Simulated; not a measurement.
# I16Be7C, r2SCAN: a self-consistent calculation at fixed positions

Program: an electronic-structure code (development build), plane waves with its own PAW datasets. The cell is a crystal's, with a point defect. It was generated, and needn't be a real material.

## Input

Lengths are in Å, energies in eV and positions fractional. Keys for the starting density, mixing and convergence are left out.

```yaml
crystal:
  lattice:
    - [-3.122273, -5.413537, 8.410973]
    - [8.921884, -5.48944, -2.999164]
    - [3.003089, 5.599423, 2.880178]
  atoms:
    - { symbol: I, position: [0.472376, 0.082302, 0.74425] }
    - { symbol: I, position: [0.436114, 0.567762, 0.170551] }
    - { symbol: I, position: [0.940743, 0.064868, 0.219263] }
    - { symbol: I, position: [0.927204, 0.551264, 0.755513] }
    - { symbol: I, position: [0.069747, 0.424943, 0.278667] }
    - { symbol: I, position: [0.047984, 0.932725, 0.73221] }
    - { symbol: I, position: [0.556487, 0.45832, 0.748692] }
    - { symbol: I, position: [0.591581, 0.98586, 0.33644] }
    - { symbol: I, position: [0.343917, 0.182887, 0.282164] }
    - { symbol: I, position: [0.287539, 0.666481, 0.748937] }
    - { symbol: I, position: [0.798108, 0.15201, 0.747896] }
    - { symbol: I, position: [0.827833, 0.689345, 0.263187] }
    - { symbol: I, position: [0.193267, 0.322141, 0.767013] }
    - { symbol: I, position: [0.199109, 0.827282, 0.258347] }
    - { symbol: I, position: [0.694647, 0.327647, 0.212968] }
    - { symbol: I, position: [0.698687, 0.802289, 0.757961] }
    - { symbol: Be, position: [0.145141, 0.005531, 0.134982] }
    - { symbol: Be, position: [0.110248, 0.503275, 0.619999] }
    - { symbol: C, position: [0.646203, 0.027259, 0.627075] }
    - { symbol: Be, position: [0.624955, 0.503317, 0.135074] }
    - { symbol: Be, position: [0.347449, 0.009259, 0.368416] }
    - { symbol: Be, position: [0.365552, 0.51661, 0.892932] }
    - { symbol: Be, position: [0.879912, 0.026551, 0.877496] }
    - { symbol: Be, position: [0.866619, 0.505324, 0.404985] }
kpoints:
  mp_grid: { grid: [2, 2, 3], shift: [0.5, 0.0, 0.5] }
magnetization:
  spin_polarized: false
scf:
  occupations: { method: methfessel_paxton, width: 0.079 }
  lower_state_search: "off"
hamiltonian:
  pseudopotentials: { kind: paw }
  xc: r2scan
basis:
  ecutwfc: 500
```

## Result

- Free energy: -121353.9712 eV per cell, -5056.4155 eV per atom (its zero depends on the PAW datasets)
- Energy extrapolated to zero smearing: -121353.9712 eV per cell
- Valence electrons: 290
- k-points at the start of the run: 6
- Spin: not polarised

Electrons near each atom are the smooth valence density's integral over a sphere (radii in Å: I 1.40, Be 1.31, C 1.06). The spheres may overlap, only waves up to 11 Å⁻¹ are summed, and the values aren't ionic charges.

| Atom | Electrons |
|---|---|
| I 1 | 15.13 |
| I 2 | 15.45 |
| I 3 | 15.19 |
| I 4 | 15.17 |
| I 5 | 15.16 |
| I 6 | 15.11 |
| I 7 | 15.15 |
| I 8 | 15.34 |
| I 9 | 15.25 |
| I 10 | 15.29 |
| I 11 | 15.70 |
| I 12 | 15.14 |
| I 13 | 15.17 |
| I 14 | 15.23 |
| I 15 | 15.22 |
| I 16 | 15.09 |
| Be 17 | 1.71 |
| Be 18 | 2.12 |
| C 19 | 4.14 |
| Be 20 | 1.96 |
| Be 21 | 2.38 |
| Be 22 | 2.91 |
| Be 23 | 2.40 |
| Be 24 | 1.86 |

Long-wave Fourier components of the smooth valence density, as its integral over the cell times exp(-iG·r), in electrons:

| h k l | d, Å | Re | Im |
|---|---|---|---|
| 0 1 0 | 10.409 | 1.54 | -4.86 |
| 1 0 0 | 9.920 | -1.04 | 8.79 |
| 1 -1 0 | 8.283 | -0.89 | 1.29 |
| 0 0 1 | 6.654 | -3.31 | 6.98 |
| 1 1 0 | 6.427 | 0.32 | 20.4 |
| 1 0 -1 | 6.319 | 4.99 | 2.09 |
| 0 1 -1 | 6.261 | -10.0 | 2.66 |
| 1 1 -1 | 5.522 | 42.4 | -3.52 |
| 1 -1 -1 | 5.288 | 31.0 | -0.21 |
| 0 2 0 | 5.204 | 25.6 | -14.4 |
| 1 -2 0 | 5.167 | -11.6 | -8.49 |
| 0 1 1 | 5.122 | -20.6 | -2.98 |
| 1 -1 1 | 5.092 | 1.20 | 7.81 |
| 2 -1 0 | 4.985 | 5.21 | 4.28 |

This state isn't known to be the ground state.
